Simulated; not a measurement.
# Ag4Y2, r2SCAN: a self-consistent calculation at fixed positions

Program: an electronic-structure code (development build), plane waves with its own PAW datasets. The cell is a known structure type with other elements put in, at an estimated volume, with no exact symmetry. It was generated, and needn't be a real material.

## Input

Lengths are in Å, energies in eV and positions fractional. Keys for the starting density, mixing and convergence are left out.

```yaml
crystal:
  lattice:
    - [4.228254, -0.00842028, 0.00561419]
    - [2.12935753, -7.57333513, 0.01419806]
    - [-0.00549049, 0.00615885, -4.13126665]
  atoms:
    - { symbol: Ag, position: [0.460356, 0.134774, 0.736239] }
    - { symbol: Ag, position: [0.582088, 0.842742, 0.265548] }
    - { symbol: "Y", position: [0.081838, 0.791189, 0.764292] }
    - { symbol: "Y", position: [0.892566, 0.195375, 0.220826] }
    - { symbol: Ag, position: [0.756838, 0.498588, 0.738206] }
    - { symbol: Ag, position: [0.262988, 0.488744, 0.255607] }
kpoints:
  mp_grid: { grid: [5, 3, 4], shift: [0.5, 0.0, 0.0] }
magnetization:
  spin_polarized: false
scf:
  occupations: { method: gaussian, width: 0.0215 }
  lower_state_search: "off"
hamiltonian:
  pseudopotentials: { kind: paw }
  xc: r2scan
basis:
  ecutwfc: 500
```

## Result

- Free energy: -38135.8889 eV per cell, -6355.9815 eV per atom (its zero depends on the PAW datasets)
- Energy extrapolated to zero smearing: -38135.8884 eV per cell
- Valence electrons: 98
- k-points at the start of the run: 31
- Spin: not polarised

Electrons near each atom are the smooth valence density's integral over a sphere (radii in Å: Ag 1.40, Y 1.40). The spheres may overlap, only waves up to 11 Å⁻¹ are summed, and the values aren't ionic charges.

| Atom | Electrons |
|---|---|
| Ag 1 | 18.15 |
| Ag 2 | 18.14 |
| Y 3 | 8.82 |
| Y 4 | 8.81 |
| Ag 5 | 18.09 |
| Ag 6 | 18.09 |

Long-wave Fourier components of the smooth valence density, as the integral over the cell of the density times exp(-iG·r), in electrons:

| h k l | d, Å | Re | Im |
|---|---|---|---|
| 0 1 0 | 7.569 | -8.25 | 0.35 |
| 0 0 1 | 4.131 | -2.55 | 0.07 |
| 1 1 0 | 4.077 | -15.4 | 3.00 |
| 1 0 0 | 4.068 | -16.8 | 4.71 |
| 0 2 0 | 3.784 | 10.7 | 0.34 |
| 0 1 -1 | 3.631 | -9.31 | -1.85 |
| 0 1 1 | 3.622 | 10.3 | 0.39 |
| 1 2 0 | 3.247 | -6.05 | -0.67 |
| 1 -1 0 | 3.235 | -8.89 | 1.20 |
| 1 1 -1 | 2.907 | -2.97 | 0.75 |
| 1 0 -1 | 2.901 | 13.1 | -1.26 |
| 1 1 1 | 2.897 | 9.01 | -0.20 |
| 1 0 1 | 2.896 | -6.86 | 0.34 |
| 0 2 -1 | 2.795 | -20.7 | -3.30 |

This state isn't known to be the ground state.
